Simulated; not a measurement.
# TbBi2ClO4, PBE: a self-consistent calculation at fixed positions

Program: an electronic-structure code (development build), plane waves with its own PAW datasets. The cell matches entry 1526495 of the Crystallography Open Database, at 0.992 times its volume per atom.

## Input

Lengths are in Å, energies in eV and positions fractional. Keys for the starting density, mixing and convergence are left out.

```yaml
crystal:
  lattice:
    - [3.852346, 0.0, 0.0]
    - [0.0, 3.852346, 0.0]
    - [0.0, 0.0, 8.888725]
  atoms:
    - { symbol: Tb, position: [0.0, 0.0, 0.0] }
    - { symbol: Bi, position: [0.5, 0.5, 0.7182] }
    - { symbol: Bi, position: [0.5, 0.5, 0.2818] }
    - { symbol: Cl, position: [0.0, 0.0, 0.5] }
    - { symbol: O, position: [0.5, 0.0, 0.842] }
    - { symbol: O, position: [0.0, 0.5, 0.842] }
    - { symbol: O, position: [0.5, 0.0, 0.158] }
    - { symbol: O, position: [0.0, 0.5, 0.158] }
kpoints:
  mp_grid: { grid: [5, 5, 2], shift: [0.5, 0.5, 0.5] }
magnetization:
  spin_polarized: false
scf:
  occupations: { method: fermi_dirac }
  lower_state_search: "off"
hamiltonian:
  pseudopotentials: { kind: paw }
  xc: pbe
basis:
  ecutwfc: 420
```

## Result

- Free energy: -38086.2230 eV per cell, -4760.7779 eV per atom (its zero depends on the PAW datasets)
- Energy extrapolated to zero smearing: -38085.8771 eV per cell
- Valence electrons: 80
- k-points at the start of the run: 6
- Spin: not polarised

Electrons near each atom are the smooth valence density's integral over a sphere (radii in Å: Tb 1.40, Bi 1.40, Cl 1.28, O 0.95). The spheres may overlap, only waves up to 11 Å⁻¹ are summed, and the values aren't ionic charges.

| Atom | Electrons |
|---|---|
| Tb 1 | 16.90 |
| Bi 2 | 12.76 |
| Bi 3 | 12.76 |
| Cl 4 | 6.20 |
| O 5 | 5.70 |
| O 6 | 5.70 |
| O 7 | 5.70 |
| O 8 | 5.70 |

Long-wave Fourier components of the smooth valence density, as its integral over the cell times exp(-iG·r), in electrons:

| h k l | d, Å | Re | Im |
|---|---|---|---|
| 0 0 1 | 8.889 | 18.5 | 0.00 |
| 0 0 2 | 4.444 | -8.46 | 0.00 |
| 0 1 0 | 3.852 | -1.02 | 0.00 |
| 1 0 0 | 3.852 | -1.02 | 0.00 |
| 0 1 1 | 3.535 | 12.4 | 0.00 |
| 0 1 -1 | 3.535 | 12.4 | 0.00 |
| 1 0 1 | 3.535 | 12.4 | 0.00 |
| 1 0 -1 | 3.535 | 12.4 | 0.00 |
| 0 0 3 | 2.963 | -0.88 | 0.00 |
| 0 1 2 | 2.911 | 28.7 | 0.00 |
| 0 1 -2 | 2.911 | 28.7 | 0.00 |
| 1 0 2 | 2.911 | 28.7 | 0.00 |
| 1 0 -2 | 2.911 | 28.7 | 0.00 |
| 1 1 0 | 2.724 | 10.9 | 0.00 |

This state isn't known to be the ground state.
